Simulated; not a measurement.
# Ru3B2Tm, a composed functional: a self-consistent calculation at fixed positions

Program: an electronic-structure code (development build), plane waves with its own PAW datasets. The cell is a known structure type with other elements put in, at an estimated volume. It was generated, and needn't be a real material.

## Input

Lengths are in Å, energies in eV and positions fractional. Keys for the starting density, mixing and convergence are left out.

```yaml
crystal:
  lattice:
    - [5.40359955, 0.0, 0.0]
    - [-2.70179978, 4.6796558, 0.0]
    - [0.0, 0.0, 3.00091354]
  atoms:
    - { symbol: Ru, position: [0.5, 0.0, 0.5] }
    - { symbol: Ru, position: [0.5, 0.5, 0.5] }
    - { symbol: Ru, position: [0.0, 0.5, 0.5] }
    - { symbol: B, position: [0.3333, 0.6667, 0.0] }
    - { symbol: B, position: [0.6666, 0.3333, 0.0] }
    - { symbol: Tm, position: [0.0, 0.0, 0.0] }
kpoints:
  mp_grid: { grid: [4, 4, 6], shift: [0.0, 0.0, 0.5] }
magnetization:
  spin_polarized: false
scf:
  occupations: { method: fermi_dirac }
  lower_state_search: "off"
hamiltonian:
  pseudopotentials: { kind: paw }
  xc: { exchange: { slater: 0.55, pbe: 0.45 }, correlation: lyp }
basis:
  ecutwfc: 420
```

## Result

- Free energy: -30382.0484 eV per cell, -5063.6747 eV per atom (its zero depends on the PAW datasets)
- Energy extrapolated to zero smearing: -30381.8264 eV per cell
- Valence electrons: 77
- k-points at the start of the run: 21
- Spin: not polarised

Electrons near each atom are the smooth valence density's integral over a sphere (radii in Å: Ru 1.40, B 1.15, Tm 1.40). The spheres may overlap, only waves up to 11 Å⁻¹ are summed, and the values aren't ionic charges.

| Atom | Electrons |
|---|---|
| Ru 1 | 15.62 |
| Ru 2 | 15.62 |
| Ru 3 | 15.62 |
| B 4 | 3.25 |
| B 5 | 3.25 |
| Tm 6 | 21.06 |

Long-wave Fourier components of the smooth valence density, as its integral over the cell times exp(-iG·r), in electrons:

| h k l | d, Å | Re | Im |
|---|---|---|---|
| 0 1 0 | 4.680 | 4.20 | 0.00 |
| 1 0 0 | 4.680 | 4.19 | 0.00 |
| 1 -1 0 | 4.680 | 4.19 | 0.00 |
| 0 0 1 | 3.001 | -10.4 | 0.00 |
| 1 1 0 | 2.702 | 8.22 | 0.00 |
| 1 -2 0 | 2.702 | 8.22 | 0.00 |
| 2 -1 0 | 2.702 | 8.22 | 0.00 |
| 0 1 1 | 2.526 | 21.1 | 0.00 |
| 0 1 -1 | 2.526 | 21.1 | 0.00 |
| 1 0 1 | 2.526 | 21.1 | 0.00 |
| 1 0 -1 | 2.526 | 21.1 | 0.00 |
| 1 -1 1 | 2.526 | 21.1 | 0.00 |
| 1 -1 -1 | 2.526 | 21.1 | 0.00 |
| 0 2 0 | 2.340 | 34.2 | 0.00 |

This state isn't known to be the ground state.
